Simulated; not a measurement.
# Cu2Al2Br8, a composed functional: a self-consistent calculation at fixed positions

Program: an electronic-structure code (development build), plane waves with its own PAW datasets. The cell is strained, with displaced atoms. It was generated, and needn't be a real material.

## Input

Lengths are in Å, energies in eV and positions fractional. Keys for the starting density, mixing and convergence are left out.

```yaml
crystal:
  lattice:
    - [5.676876, -0.044181, 0.016773]
    - [-0.044181, 5.638274, -0.032707]
    - [0.031031, -0.06051, 10.405858]
  atoms:
    - { symbol: Cu, position: [0.504174, 0.502442, 0.501773] }
    - { symbol: Cu, position: [0.492888, 0.497369, 0.9978] }
    - { symbol: Al, position: [0.484935, 0.006882, 0.247871] }
    - { symbol: Al, position: [0.997978, 0.503717, 0.744973] }
    - { symbol: Br, position: [0.747951, 0.225443, 0.368322] }
    - { symbol: Br, position: [0.23299, 0.260585, 0.625867] }
    - { symbol: Br, position: [0.262871, 0.777047, 0.367084] }
    - { symbol: Br, position: [0.769994, 0.743195, 0.627437] }
    - { symbol: Br, position: [0.739675, 0.774127, 0.130353] }
    - { symbol: Br, position: [0.24269, 0.743324, 0.87215] }
    - { symbol: Br, position: [0.259686, 0.213741, 0.127382] }
    - { symbol: Br, position: [0.769936, 0.267251, 0.869225] }
kpoints:
  mp_grid: { grid: [3, 3, 2], shift: [0.5, 0.5, 0.0] }
magnetization:
  spin_polarized: false
scf:
  occupations: { method: fermi_dirac }
  lower_state_search: "off"
hamiltonian:
  pseudopotentials: { kind: paw }
  xc: { exchange: r2scan, correlation: pbe }
basis:
  ecutwfc: 500
```

## Result

- Free energy: -36693.4556 eV per cell, -3057.7880 eV per atom (its zero depends on the PAW datasets)
- Energy extrapolated to zero smearing: -36693.4556 eV per cell
- Valence electrons: 100
- k-points at the start of the run: 10
- Spin: not polarised

Electrons near each atom are the smooth valence density's integral over a sphere (radii in Å: Cu 1.40, Al 1.40, Br 1.40). The spheres may overlap, only waves up to 11 Å⁻¹ are summed, and the values aren't ionic charges.

| Atom | Electrons |
|---|---|
| Cu 1 | 18.44 |
| Cu 2 | 18.46 |
| Al 3 | 2.79 |
| Al 4 | 2.54 |
| Br 5 | 6.22 |
| Br 6 | 6.23 |
| Br 7 | 6.28 |
| Br 8 | 6.25 |
| Br 9 | 6.23 |
| Br 10 | 6.22 |
| Br 11 | 6.29 |
| Br 12 | 6.24 |

Long-wave Fourier components of the smooth valence density, as the integral over the cell of the density times exp(-iG·r), in electrons:

| h k l | d, Å | Re | Im |
|---|---|---|---|
| 0 0 1 | 10.405 | 0.01 | 0.14 |
| 1 0 0 | 5.676 | -33.8 | -0.45 |
| 0 1 0 | 5.638 | -32.4 | 0.08 |
| 0 0 2 | 5.203 | 28.9 | -0.06 |
| 1 0 1 | 4.995 | -0.54 | 3.43 |
| 0 1 -1 | 4.981 | 0.08 | 6.55 |
| 1 0 -1 | 4.971 | -0.27 | -6.14 |
| 0 1 1 | 4.933 | 0.21 | -7.23 |
| 1 -1 0 | 4.031 | 30.1 | 0.10 |
| 1 1 0 | 3.969 | 30.1 | -0.85 |
| 1 0 2 | 3.846 | -31.7 | -0.76 |
| 0 1 -2 | 3.845 | -32.1 | 0.29 |
| 1 0 -2 | 3.824 | -31.7 | -0.30 |
| 0 1 2 | 3.801 | -31.8 | -0.56 |

This state isn't known to be the ground state.
